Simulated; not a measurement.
# In6Nb2, PBEsol: a self-consistent calculation at fixed positions

Program: an electronic-structure code (development build), plane waves with its own PAW datasets. The cell is disordered. It was generated, and needn't be a real material.

## Input

Lengths are in Å, energies in eV and positions fractional. Keys for the starting density, mixing and convergence are left out.

```yaml
crystal:
  lattice:
    - [5.897602, -1.191393, 1.148422]
    - [0.762877, 5.3177, 1.354666]
    - [0.370002, 1.186456, 5.832488]
  atoms:
    - { symbol: In, position: [0.613889, 0.982136, 0.83393] }
    - { symbol: In, position: [0.840857, 0.427443, 0.047484] }
    - { symbol: In, position: [0.004873, 0.42515, 0.449912] }
    - { symbol: In, position: [0.760132, 0.867541, 0.318447] }
    - { symbol: In, position: [0.454035, 0.420437, 0.471366] }
    - { symbol: In, position: [0.312265, 0.959982, 0.398681] }
    - { symbol: Nb, position: [0.130759, 0.982742, 0.879728] }
    - { symbol: Nb, position: [0.361203, 0.477775, 0.944084] }
kpoints:
  mp_grid: { grid: [3, 4, 4], shift: [0.5, 0.5, 0.0] }
magnetization:
  spin_polarized: false
scf:
  occupations: { method: fermi_dirac }
  lower_state_search: "off"
hamiltonian:
  pseudopotentials: { kind: paw }
  xc: pbesol
basis:
  ecutwfc: 420
```

## Result

- Free energy: -42140.6883 eV per cell, -5267.5860 eV per atom (its zero depends on the PAW datasets)
- Energy extrapolated to zero smearing: -42140.5912 eV per cell
- Valence electrons: 104
- k-points at the start of the run: 24
- Spin: not polarised

Electrons near each atom are the smooth valence density's integral over a sphere (radii in Å: In 1.40, Nb 1.40). The spheres may overlap, only waves up to 11 Å⁻¹ are summed, and the values aren't ionic charges.

| Atom | Electrons |
|---|---|
| In 1 | 11.55 |
| In 2 | 11.54 |
| In 3 | 11.60 |
| In 4 | 11.65 |
| In 5 | 11.72 |
| In 6 | 11.59 |
| Nb 7 | 11.19 |
| Nb 8 | 11.14 |

Long-wave Fourier components of the smooth valence density, as its integral over the cell times exp(-iG·r), in electrons:

| h k l | d, Å | Re | Im |
|---|---|---|---|
| 1 0 0 | 5.959 | -5.00 | -2.36 |
| 0 0 1 | 5.213 | -0.79 | -4.42 |
| 0 1 0 | 4.948 | -0.27 | -3.12 |
| 0 1 1 | 4.836 | 4.44 | 6.95 |
| 1 0 1 | 4.470 | 10.0 | 0.31 |
| 1 -1 0 | 4.034 | 0.14 | 1.75 |
| 1 1 1 | 3.966 | 4.26 | 6.38 |
| 1 1 0 | 3.614 | -6.79 | -2.11 |
| 1 -1 -1 | 3.574 | 1.77 | 0.25 |
| 1 0 -1 | 3.539 | -3.30 | 9.99 |
| 0 1 -1 | 2.981 | -1.73 | -5.17 |
| 2 0 0 | 2.979 | -2.77 | 9.22 |
| 1 -1 1 | 2.908 | -3.20 | 0.32 |
| 0 1 2 | 2.908 | -31.4 | 4.05 |

This state isn't known to be the ground state.
